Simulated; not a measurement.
# CuO6TeBa2, a composed functional: a self-consistent calculation at fixed positions

Program: an electronic-structure code (development build), plane waves with its own PAW datasets. The cell matches entry 1521262 of the Crystallography Open Database, at 1.039 times its volume per atom.

## Input

Lengths are in Å, energies in eV and positions fractional. Keys for the starting density, mixing and convergence are left out.

```yaml
crystal:
  lattice:
    - [0.0, 5.661795, 0.0]
    - [5.661795, 0.0, 0.0]
    - [2.830898, 2.830898, -4.376566]
  atoms:
    - { symbol: Cu, position: [0.0, 0.0, 0.0] }
    - { symbol: O, position: [0.244, 0.263, 0.0] }
    - { symbol: O, position: [0.263, 0.756, 0.0] }
    - { symbol: O, position: [0.756, 0.737, 0.0] }
    - { symbol: O, position: [0.737, 0.244, 0.0] }
    - { symbol: Te, position: [0.5, 0.5, 0.0] }
    - { symbol: O, position: [0.281, 0.281, 0.438] }
    - { symbol: O, position: [0.719, 0.719, 0.562] }
    - { symbol: Ba, position: [0.75, 0.25, 0.5] }
    - { symbol: Ba, position: [0.25, 0.75, 0.5] }
kpoints:
  mp_grid: { grid: [2, 2, 3], shift: [0, 0, 0] }
magnetization:
  spin_polarized: false
scf:
  occupations: { method: cold, width: 0.168 }
hamiltonian:
  pseudopotentials: { kind: paw }
  xc:
    exchange: hjs_pbesol
    correlation: pbesol
    exx: { coeff: 0.217, omega: 0.154 }
basis:
  ecutwfc: 420
```

## Result

The hybrid ran on the mesh above. Its free energy and density were then corrected to a 4×4×4 mesh, by adding the change that a PBEsol run showed between the two meshes.

- Free energy: -28671.8513 eV per cell, -2867.1851 eV per atom (its zero depends on the PAW datasets)
- Valence electrons: 91
- k-points at the start of the run: 8
- Spin: not polarised

Electrons near each atom are the smooth valence density's integral over a sphere (radii in Å: Cu 1.40, O 0.95, Te 1.40, Ba 1.40). The spheres may overlap, only waves up to 11 Å⁻¹ are summed, and the values aren't ionic charges.

| Atom | Electrons |
|---|---|
| Cu 1 | 18.55 |
| O 2 | 5.70 |
| O 3 | 5.70 |
| O 4 | 5.70 |
| O 5 | 5.70 |
| Te 6 | 15.13 |
| O 7 | 5.73 |
| O 8 | 5.73 |
| Ba 9 | 7.36 |
| Ba 10 | 7.36 |

Long-wave Fourier components of the smooth valence density, as its integral over the cell times exp(-iG·r), in electrons:

| h k l | d, Å | Re | Im |
|---|---|---|---|
| 0 1 0 | 4.754 | 1.93 | 0.00 |
| 1 0 0 | 4.754 | 1.93 | 0.00 |
| 0 1 1 | 4.754 | 1.93 | 0.00 |
| 1 0 1 | 4.754 | 1.93 | 0.00 |
| 0 0 1 | 4.377 | 28.0 | 0.00 |
| 1 1 1 | 4.003 | 27.0 | 0.00 |
| 1 -1 0 | 4.003 | 27.0 | 0.00 |
| 1 1 0 | 2.954 | 21.6 | 0.00 |
| 1 1 2 | 2.954 | 21.6 | 0.00 |
| 1 -1 1 | 2.954 | 21.6 | 0.00 |
| 1 -1 -1 | 2.954 | 21.6 | 0.00 |
| 0 2 1 | 2.831 | 20.4 | 0.00 |
| 2 0 1 | 2.831 | 20.4 | 0.00 |
| 0 1 -1 | 2.594 | 9.61 | 0.00 |

This state isn't known to be the ground state.
